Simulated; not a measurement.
# Si2Cu2Ca, a composed functional: a self-consistent calculation at fixed positions

Program: an electronic-structure code (development build), plane waves with its own PAW datasets. The cell is a crystal's, with a point defect. It was generated, and needn't be a real material.

## Input

Lengths are in Å, energies in eV and positions fractional. Keys for the starting density, mixing and convergence are left out.

```yaml
crystal:
  lattice:
    - [0.032203, 4.011746, 0.034535]
    - [4.014048, 0.032203, -0.01175]
    - [2.037668, 1.979234, -4.969822]
  atoms:
    - { symbol: Si, position: [0.415872, 0.384411, 0.206196] }
    - { symbol: Cu, position: [0.593938, 0.609381, 0.794618] }
    - { symbol: Ca, position: [0.974219, 0.996667, 0.00106] }
    - { symbol: Si, position: [0.758008, 0.250083, 0.501462] }
    - { symbol: Cu, position: [0.265958, 0.769866, 0.498523] }
kpoints:
  mp_grid: { grid: [3, 3, 3], shift: [0, 0, 0] }
magnetization:
  spin_polarized: false
scf:
  occupations: { method: fermi_dirac, width: 0.0101 }
hamiltonian:
  pseudopotentials: { kind: paw }
  xc: { exchange: pbe, correlation: pbe, exx: { coeff: 0.387 } }
basis:
  ecutwfc: 420
```

## Result

The hybrid ran on the mesh above. Its free energy and density were then corrected to a 5×5×4 mesh, by adding the change that a PBE run showed between the two meshes.

- Free energy: -16340.5681 eV per cell, -3268.1136 eV per atom (its zero depends on the PAW datasets)
- Valence electrons: 56
- k-points at the start of the run: 14
- Spin: not polarised

Electrons near each atom are the smooth valence density's integral over a sphere (radii in Å: Si 1.40, Cu 1.40, Ca 1.40). The spheres may overlap, only waves up to 11 Å⁻¹ are summed, and the values aren't ionic charges.

| Atom | Electrons |
|---|---|
| Si 1 | 3.81 |
| Cu 2 | 19.02 |
| Ca 3 | 8.51 |
| Si 4 | 3.29 |
| Cu 5 | 18.65 |

Long-wave Fourier components of the smooth valence density, as its integral over the cell times exp(-iG·r), in electrons:

| h k l | d, Å | Re | Im |
|---|---|---|---|
| 0 0 1 | 4.981 | -6.42 | 13.9 |
| 1 0 0 | 3.743 | -9.83 | -5.05 |
| 0 1 1 | 3.731 | -9.86 | -22.1 |
| 0 1 0 | 3.715 | -5.06 | 23.1 |
| 1 0 1 | 3.699 | -5.63 | 6.13 |
| 1 1 1 | 2.860 | 5.60 | 4.21 |
| 1 -1 0 | 2.814 | 5.12 | 1.59 |
| 1 0 -1 | 2.580 | 10.5 | 26.0 |
| 0 1 2 | 2.566 | 10.6 | 0.66 |
| 0 1 -1 | 2.551 | 8.48 | -0.82 |
| 1 0 2 | 2.536 | 9.32 | -23.9 |
| 0 0 2 | 2.490 | 6.81 | 7.02 |
| 1 1 0 | 2.489 | 22.1 | -14.3 |
| 1 1 2 | 2.472 | 21.6 | 10.2 |

This state isn't known to be the ground state.
